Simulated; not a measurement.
# Mn2Se2F10O, PBE: a self-consistent calculation at fixed positions

Program: an electronic-structure code (development build), plane waves with its own PAW datasets. The cell is a crystal's, with a point defect. It was generated, and needn't be a real material.

## Input

Lengths are in Å, energies in eV and positions fractional. Keys for the starting density, mixing and convergence are left out.

```yaml
crystal:
  lattice:
    - [4.423796, 3.297164, 0.006422]
    - [4.479135, -3.372691, 0.062114]
    - [3.236876, 0.031084, -7.03187]
  atoms:
    - { symbol: Mn, position: [0.517763, 0.46226, 0.742715] }
    - { symbol: Mn, position: [0.478523, 0.534462, 0.261763] }
    - { symbol: Se, position: [0.996419, 0.026633, 0.999078] }
    - { symbol: Se, position: [0.992013, 0.026423, 0.499524] }
    - { symbol: F, position: [0.905426, 0.071765, 0.761922] }
    - { symbol: F, position: [0.081294, 0.898352, 0.251555] }
    - { symbol: F, position: [0.714423, 0.325418, 0.028397] }
    - { symbol: F, position: [0.669449, 0.292564, 0.477421] }
    - { symbol: F, position: [0.304981, 0.672229, 0.95121] }
    - { symbol: F, position: [0.316104, 0.713307, 0.548539] }
    - { symbol: F, position: [0.720706, 0.783985, 0.125754] }
    - { symbol: F, position: [0.211931, 0.263417, 0.385459] }
    - { symbol: F, position: [0.260142, 0.186941, 0.8863] }
    - { symbol: F, position: [0.781891, 0.722107, 0.617876] }
    - { symbol: O, position: [0.465564, 0.009776, 0.572972] }
kpoints:
  mp_grid: { grid: [4, 4, 3], shift: [0.5, 0.5, 0.5] }
magnetization:
  spin_polarized: false
scf:
  occupations: { method: fermi_dirac }
  lower_state_search: "off"
hamiltonian:
  pseudopotentials: { kind: paw }
  xc: pbe
basis:
  ecutwfc: 420
```

## Result

- Free energy: -27366.4840 eV per cell, -1824.4323 eV per atom (its zero depends on the PAW datasets)
- Energy extrapolated to zero smearing: -27366.0631 eV per cell
- Valence electrons: 138
- k-points at the start of the run: 24
- Spin: not polarised

Electrons near each atom are the smooth valence density's integral over a sphere (radii in Å: Mn 1.40, Se 1.40, F 0.96, O 0.95). The spheres may overlap, only waves up to 11 Å⁻¹ are summed, and the values aren't ionic charges.

| Atom | Electrons |
|---|---|
| Mn 1 | 13.95 |
| Mn 2 | 13.91 |
| Se 3 | 15.48 |
| Se 4 | 15.11 |
| F 5 | 6.70 |
| F 6 | 6.67 |
| F 7 | 6.65 |
| F 8 | 6.66 |
| F 9 | 6.62 |
| F 10 | 6.63 |
| F 11 | 6.68 |
| F 12 | 6.70 |
| F 13 | 6.75 |
| F 14 | 6.63 |
| O 15 | 5.29 |

Long-wave Fourier components of the smooth valence density, as its integral over the cell times exp(-iG·r), in electrons:

| h k l | d, Å | Re | Im |
|---|---|---|---|
| 0 0 1 | 7.056 | -6.62 | 4.23 |
| 0 1 0 | 5.209 | 10.9 | -3.36 |
| 1 0 0 | 5.097 | -1.23 | -0.09 |
| 0 1 1 | 4.807 | 5.03 | 2.76 |
| 1 0 1 | 4.794 | 1.99 | -1.82 |
| 1 1 1 | 4.381 | 2.53 | -1.46 |
| 1 1 0 | 4.057 | 54.6 | -4.71 |
| 0 1 -1 | 3.763 | -7.66 | -2.40 |
| 1 0 -1 | 3.685 | 7.93 | 3.76 |
| 0 0 2 | 3.528 | 14.9 | -2.54 |
| 1 1 2 | 3.458 | 5.28 | -0.27 |
| 1 0 2 | 3.358 | 46.6 | 5.05 |
| 0 1 2 | 3.336 | 50.8 | -8.98 |
| 1 -1 0 | 3.334 | 47.3 | 2.42 |

This state isn't known to be the ground state.
